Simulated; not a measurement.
# Tm3Mn3SiGa2, PBE: a self-consistent calculation at fixed positions

Program: an electronic-structure code (development build), plane waves with its own PAW datasets. The cell is a known structure type with other elements put in, then strained and with its atoms displaced. It was generated, and needn't be a real material.

## Input

Lengths are in Å, energies in eV and positions fractional. Keys for the starting density, mixing and convergence are left out.

```yaml
crystal:
  lattice:
    - [6.927115, 0.087126, 0.086513]
    - [-3.388104, 5.832244, -0.023582]
    - [0.052898, 0.01389, 4.375294]
  atoms:
    - { symbol: Tm, position: [0.585063, 0.023666, 0.499339] }
    - { symbol: Tm, position: [0.443841, 0.455445, 0.498486] }
    - { symbol: Tm, position: [0.016214, 0.561271, 0.509789] }
    - { symbol: Mn, position: [0.210538, 0.991084, 0.989019] }
    - { symbol: Mn, position: [0.765826, 0.751977, 0.994876] }
    - { symbol: Mn, position: [0.017747, 0.248514, 0.957623] }
    - { symbol: Si, position: [0.97768, 0.986729, 0.524181] }
    - { symbol: Ga, position: [0.348336, 0.671697, 0.998326] }
    - { symbol: Ga, position: [0.656641, 0.314297, 0.007921] }
kpoints:
  mp_grid: { grid: [3, 3, 4], shift: [0.0, 0.0, 0.0] }
magnetization:
  spin_polarized: false
scf:
  occupations: { method: fermi_dirac }
  lower_state_search: "off"
hamiltonian:
  pseudopotentials: { kind: paw }
  xc: pbe
basis:
  ecutwfc: 420
```

## Result

- Free energy: -58631.7196 eV per cell, -6514.6355 eV per atom (its zero depends on the PAW datasets)
- Energy extrapolated to zero smearing: -58630.9959 eV per cell
- Valence electrons: 144
- k-points at the start of the run: 19
- Spin: not polarised

Electrons near each atom are the smooth valence density's integral over a sphere (radii in Å: Tm 1.40, Mn 1.40, Si 1.40, Ga 1.40). The spheres may overlap, only waves up to 11 Å⁻¹ are summed, and the values aren't ionic charges.

| Atom | Electrons |
|---|---|
| Tm 1 | 20.91 |
| Tm 2 | 20.90 |
| Tm 3 | 20.89 |
| Mn 4 | 14.21 |
| Mn 5 | 14.30 |
| Mn 6 | 14.33 |
| Si 7 | 3.26 |
| Ga 8 | 12.18 |
| Ga 9 | 12.17 |

Long-wave Fourier components of the smooth valence density, as its integral over the cell times exp(-iG·r), in electrons:

| h k l | d, Å | Re | Im |
|---|---|---|---|
| 1 0 0 | 6.032 | -8.68 | 0.75 |
| 1 -1 0 | 5.900 | -9.16 | 3.32 |
| 0 1 0 | 5.874 | -11.7 | -0.44 |
| 0 0 1 | 4.374 | 0.10 | 5.43 |
| 1 0 1 | 3.583 | 17.2 | 2.97 |
| 1 -1 1 | 3.544 | 16.3 | -3.39 |
| 0 1 1 | 3.519 | 18.4 | 1.71 |
| 1 0 -1 | 3.501 | 14.5 | -6.99 |
| 0 1 -1 | 3.498 | 15.2 | 1.05 |
| 1 -1 -1 | 3.484 | 21.0 | -3.88 |
| 2 -1 0 | 3.462 | -6.49 | -7.54 |
| 1 1 0 | 3.446 | -2.64 | 8.91 |
| 1 -2 0 | 3.372 | -9.33 | -4.94 |
| 2 0 0 | 3.016 | 20.4 | -11.6 |

This state isn't known to be the ground state.
